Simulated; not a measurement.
# Cr2F6, r2SCAN: a self-consistent calculation at fixed positions

Program: an electronic-structure code (development build), plane waves with its own PAW datasets. The cell matches entry 2102653 of the Crystallography Open Database, at 0.966 times its volume per atom.

## Input

Lengths are in Å, energies in eV and positions fractional. Keys for the starting density, mixing and convergence are left out.

```yaml
crystal:
  lattice:
    - [2.427245, 1.40137242, 4.35914538]
    - [-2.427245, 1.40137242, 4.35914538]
    - [0.0, -2.80274483, 4.35914538]
  atoms:
    - { symbol: Cr, position: [0.0, 0.0, 0.0], spin: 3.0 }
    - { symbol: Cr, position: [0.5, 0.5, 0.5], spin: -3.0 }
    - { symbol: F, position: [0.8771, 0.6229, 0.25] }
    - { symbol: F, position: [0.25, 0.8771, 0.6229] }
    - { symbol: F, position: [0.6229, 0.25, 0.8771] }
    - { symbol: F, position: [0.1229, 0.3771, 0.75] }
    - { symbol: F, position: [0.75, 0.1229, 0.3771] }
    - { symbol: F, position: [0.3771, 0.75, 0.1229] }
kpoints:
  mp_grid: { grid: [5, 5, 5], shift: [0.5, 0.5, 0.5] }
magnetization:
  spin_polarized: true
scf:
  occupations: { method: fermi_dirac, width: 0.0544 }
hamiltonian:
  pseudopotentials: { kind: paw }
  xc: r2scan
basis:
  ecutwfc: 500
```

## Result

- Free energy: -11631.3166 eV per cell, -1453.9146 eV per atom (its zero depends on the PAW datasets)
- Energy extrapolated to zero smearing: -11631.3166 eV per cell
- Valence electrons: 70
- k-points at the start of the run: 23
- Spin: collinear
- Total spin moment of the cell: about 0.0 μB

Electrons near each atom are the smooth valence density's integral over a sphere (radii in Å: Cr 1.40, F 0.96). The spheres may overlap, only waves up to 11 Å⁻¹ are summed, and the values aren't ionic charges. The spin moments are the program's own, from other spheres that don't overlap.

| Atom | Electrons | Spin moment, μB |
|---|---|---|
| Cr 1 | 14.53 | 2.34 |
| Cr 2 | 14.53 | -2.34 |
| F 3 | 6.81 | 0.00 |
| F 4 | 6.81 | 0.00 |
| F 5 | 6.81 | 0.00 |
| F 6 | 6.81 | 0.00 |
| F 7 | 6.81 | 0.00 |
| F 8 | 6.81 | 0.00 |

Long-wave Fourier components of the smooth valence density, as its integral over the cell times exp(-iG·r), in electrons:

| h k l | d, Å | Re | Im |
|---|---|---|---|
| 1 1 0 | 3.536 | 24.7 | 0.00 |
| 0 1 1 | 3.536 | 24.7 | 0.00 |
| 1 0 1 | 3.536 | 24.7 | 0.00 |
| 1 2 1 | 2.581 | 12.6 | 0.00 |
| 2 1 1 | 2.581 | 12.6 | 0.00 |
| 1 1 2 | 2.581 | 12.6 | 0.00 |
| 0 1 -1 | 2.427 | 2.28 | 0.00 |
| 1 0 -1 | 2.427 | 2.28 | 0.00 |
| 1 -1 0 | 2.427 | 2.28 | 0.00 |
| 2 2 2 | 2.180 | -11.7 | 0.00 |
| 1 2 0 | 2.121 | 20.7 | 0.00 |
| 2 1 0 | 2.121 | -20.7 | 0.00 |
| 0 2 1 | 2.121 | -20.7 | 0.00 |
| 2 0 1 | 2.121 | 20.7 | 0.00 |

This state isn't known to be the ground state.
